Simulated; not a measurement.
# Ca2CuWO6, PBE: a self-consistent calculation at fixed positions

Program: an electronic-structure code (development build), plane waves with its own PAW datasets. The cell is a known structure type with other elements put in, at an estimated volume. It was generated, and needn't be a real material.

## Input

Lengths are in Å, energies in eV and positions fractional. Keys for the starting density, mixing and convergence are left out.

```yaml
crystal:
  lattice:
    - [0.0, 5.245903, 0.0]
    - [5.245903, 0.0, 0.0]
    - [2.622952, 2.622952, -4.071133]
  atoms:
    - { symbol: Ca, position: [0.75, 0.25, 0.5] }
    - { symbol: Ca, position: [0.25, 0.75, 0.5] }
    - { symbol: Cu, position: [0.0, 0.0, 0.0] }
    - { symbol: W, position: [0.5, 0.5, 0.0] }
    - { symbol: O, position: [0.238, 0.272, 0.0] }
    - { symbol: O, position: [0.272, 0.762, 0.0] }
    - { symbol: O, position: [0.762, 0.728, 0.0] }
    - { symbol: O, position: [0.728, 0.238, 0.0] }
    - { symbol: O, position: [0.28, 0.28, 0.44] }
    - { symbol: O, position: [0.72, 0.72, 0.56] }
kpoints:
  mp_grid: { grid: [4, 4, 5], shift: [0.5, 0.5, 0.5] }
magnetization:
  spin_polarized: false
scf:
  occupations: { method: fermi_dirac }
  lower_state_search: "off"
hamiltonian:
  pseudopotentials: { kind: paw }
  xc: pbe
basis:
  ecutwfc: 420
```

## Result

- Free energy: -24053.4221 eV per cell, -2405.3422 eV per atom (its zero depends on the PAW datasets)
- Energy extrapolated to zero smearing: -24053.3981 eV per cell
- Valence electrons: 89
- k-points at the start of the run: 40
- Spin: not polarised

Electrons near each atom are the smooth valence density's integral over a sphere (radii in Å: Ca 1.40, Cu 1.40, W 1.40, O 0.95). The spheres may overlap, only waves up to 11 Å⁻¹ are summed, and the values aren't ionic charges.

| Atom | Electrons |
|---|---|
| Ca 1 | 8.37 |
| Ca 2 | 8.37 |
| Cu 3 | 19.50 |
| W 4 | 15.00 |
| O 5 | 5.85 |
| O 6 | 5.85 |
| O 7 | 5.85 |
| O 8 | 5.85 |
| O 9 | 5.85 |
| O 10 | 5.85 |

Long-wave Fourier components of the smooth valence density, as its integral over the cell times exp(-iG·r), in electrons:

| h k l | d, Å | Re | Im |
|---|---|---|---|
| 0 1 0 | 4.410 | 3.97 | 0.00 |
| 1 0 0 | 4.410 | 3.97 | 0.00 |
| 1 0 1 | 4.410 | 3.97 | 0.00 |
| 0 1 1 | 4.410 | 3.97 | 0.00 |
| 0 0 1 | 4.071 | 22.8 | 0.00 |
| 1 1 1 | 3.709 | 21.3 | 0.00 |
| 1 -1 0 | 3.709 | 21.3 | 0.00 |
| 1 1 0 | 2.742 | 22.5 | 0.00 |
| 1 1 2 | 2.742 | 22.5 | 0.00 |
| 1 -1 1 | 2.742 | 22.5 | 0.00 |
| 1 -1 -1 | 2.742 | 22.5 | 0.00 |
| 0 2 1 | 2.623 | 21.9 | 0.00 |
| 2 0 1 | 2.623 | 21.9 | 0.00 |
| 0 1 -1 | 2.411 | 11.1 | 0.00 |

This state isn't known to be the ground state.
